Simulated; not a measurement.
# Hg4Na6, PBE: a self-consistent calculation at fixed positions

Program: an electronic-structure code (development build), plane waves with its own PAW datasets. The cell is a known structure type with other elements put in, at an estimated volume. It was generated, and needn't be a real material.

## Input

Lengths are in Å, energies in eV and positions fractional. Keys for the starting density, mixing and convergence are left out.

```yaml
crystal:
  lattice:
    - [1.243731, 5.461371, 5.110961]
    - [1.243731, -5.461371, 5.110961]
    - [5.716299, 0.0, -5.110961]
  atoms:
    - { symbol: Hg, position: [0.4302, 0.0404, 0.1253] }
    - { symbol: Hg, position: [0.9596, 0.5698, 0.3747] }
    - { symbol: Hg, position: [0.5698, 0.9596, 0.8747] }
    - { symbol: Hg, position: [0.0404, 0.4302, 0.6253] }
    - { symbol: Na, position: [0.5, 0.5, 0.5] }
    - { symbol: Na, position: [0.5, 0.5, 0.0] }
    - { symbol: Na, position: [0.7404, 0.9568, 0.5034] }
    - { symbol: Na, position: [0.0432, 0.2596, 0.9966] }
    - { symbol: Na, position: [0.2596, 0.0432, 0.4966] }
    - { symbol: Na, position: [0.9568, 0.7404, 0.0034] }
kpoints:
  mp_grid: { grid: [3, 3, 3], shift: [0.5, 0.5, 0.5] }
magnetization:
  spin_polarized: false
scf:
  occupations: { method: fermi_dirac }
  lower_state_search: "off"
hamiltonian:
  pseudopotentials: { kind: paw }
  xc: pbe
basis:
  ecutwfc: 420
```

## Result

- Free energy: -64171.7891 eV per cell, -6417.1789 eV per atom (its zero depends on the PAW datasets)
- Energy extrapolated to zero smearing: -64171.7227 eV per cell
- Valence electrons: 134
- k-points at the start of the run: 10
- Spin: not polarised

Electrons near each atom are the smooth valence density's integral over a sphere (radii in Å: Hg 1.40, Na 1.40). The spheres may overlap, only waves up to 11 Å⁻¹ are summed, and the values aren't ionic charges.

| Atom | Electrons |
|---|---|
| Hg 1 | 18.67 |
| Hg 2 | 18.67 |
| Hg 3 | 18.67 |
| Hg 4 | 18.67 |
| Na 5 | 8.16 |
| Na 6 | 8.16 |
| Na 7 | 8.18 |
| Na 8 | 8.18 |
| Na 9 | 8.18 |
| Na 10 | 8.18 |

Long-wave Fourier components of the smooth valence density, as its integral over the cell times exp(-iG·r), in electrons:

| h k l | d, Å | Re | Im |
|---|---|---|---|
| 0 1 0 | 7.071 | 0.68 | 0.00 |
| 1 0 0 | 7.071 | 0.68 | 0.00 |
| 0 1 -1 | 6.104 | 25.6 | 0.00 |
| 1 0 -1 | 6.104 | -25.6 | 0.00 |
| 1 -1 0 | 5.461 | -30.5 | 0.00 |
| 1 1 0 | 4.639 | -58.6 | 0.00 |
| 1 -1 1 | 4.249 | -28.9 | 0.00 |
| 1 -1 -1 | 4.249 | 28.9 | 0.00 |
| 0 1 1 | 4.193 | 29.9 | 0.00 |
| 1 0 1 | 4.193 | -29.9 | 0.00 |
| 0 2 -1 | 3.732 | 4.56 | 0.00 |
| 2 0 -1 | 3.732 | -4.56 | 0.00 |
| 1 1 -2 | 3.680 | 14.8 | 0.00 |
| 0 1 -2 | 3.594 | 17.0 | 0.00 |

This state isn't known to be the ground state.
